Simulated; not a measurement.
# BPrPd3, HSE06: a self-consistent calculation at fixed positions

Program: an electronic-structure code (development build), plane waves with its own PAW datasets. The cell matches entry 1511296 of the Crystallography Open Database, at 0.988 times its volume per atom.

## Input

Lengths are in Å, energies in eV and positions fractional. Keys for the starting density, mixing and convergence are left out.

```yaml
crystal:
  lattice:
    - [4.177115, 0.0, 0.0]
    - [0.0, 4.177115, 0.0]
    - [0.0, 0.0, 4.177115]
  atoms:
    - { symbol: B, position: [0.5, 0.5, 0.5] }
    - { symbol: Pr, position: [0.0, 0.0, 0.0] }
    - { symbol: Pd, position: [0.0, 0.5, 0.5] }
    - { symbol: Pd, position: [0.5, 0.0, 0.5] }
    - { symbol: Pd, position: [0.5, 0.5, 0.0] }
kpoints:
  mp_grid: { grid: [3, 3, 3], shift: [0, 0, 0] }
magnetization:
  spin_polarized: false
scf:
  occupations: { method: fermi_dirac }
hamiltonian:
  pseudopotentials: { kind: paw }
  xc: hse06
basis:
  ecutwfc: 420
```

## Result

The hybrid ran on the mesh above. Its free energy and density were then corrected to a 4×4×4 mesh, by adding the change that a PBE run showed between the two meshes.

- Free energy: -28020.6111 eV per cell, -5604.1222 eV per atom (its zero depends on the PAW datasets)
- Valence electrons: 70
- Spin: not polarised

Electrons near each atom are the smooth valence density's integral over a sphere (radii in Å: B 1.15, Pr 1.40, Pd 1.40). The spheres may overlap, only waves up to 11 Å⁻¹ are summed, and the values aren't ionic charges.

| Atom | Electrons |
|---|---|
| B 1 | 3.35 |
| Pr 2 | 10.50 |
| Pd 3 | 17.74 |
| Pd 4 | 17.74 |
| Pd 5 | 17.74 |

Long-wave Fourier components of the smooth valence density, as its integral over the cell times exp(-iG·r), in electrons:

| h k l | d, Å | Re | Im |
|---|---|---|---|
| 0 0 1 | 4.177 | -8.18 | 0.00 |
| 0 1 0 | 4.177 | -8.18 | 0.00 |
| 1 0 0 | 4.177 | -8.18 | 0.00 |
| 0 1 1 | 2.954 | -4.83 | 0.00 |
| 0 1 -1 | 2.954 | -4.83 | 0.00 |
| 1 0 1 | 2.954 | -4.81 | 0.00 |
| 1 0 -1 | 2.954 | -4.81 | 0.00 |
| 1 1 0 | 2.954 | -4.81 | 0.00 |
| 1 -1 0 | 2.954 | -4.81 | 0.00 |
| 1 1 1 | 2.412 | 31.3 | 0.00 |
| 1 1 -1 | 2.412 | 31.3 | 0.00 |
| 1 -1 1 | 2.412 | 31.3 | 0.00 |
| 1 -1 -1 | 2.412 | 31.3 | 0.00 |
| 0 0 2 | 2.089 | 26.9 | 0.00 |

This state isn't known to be the ground state.
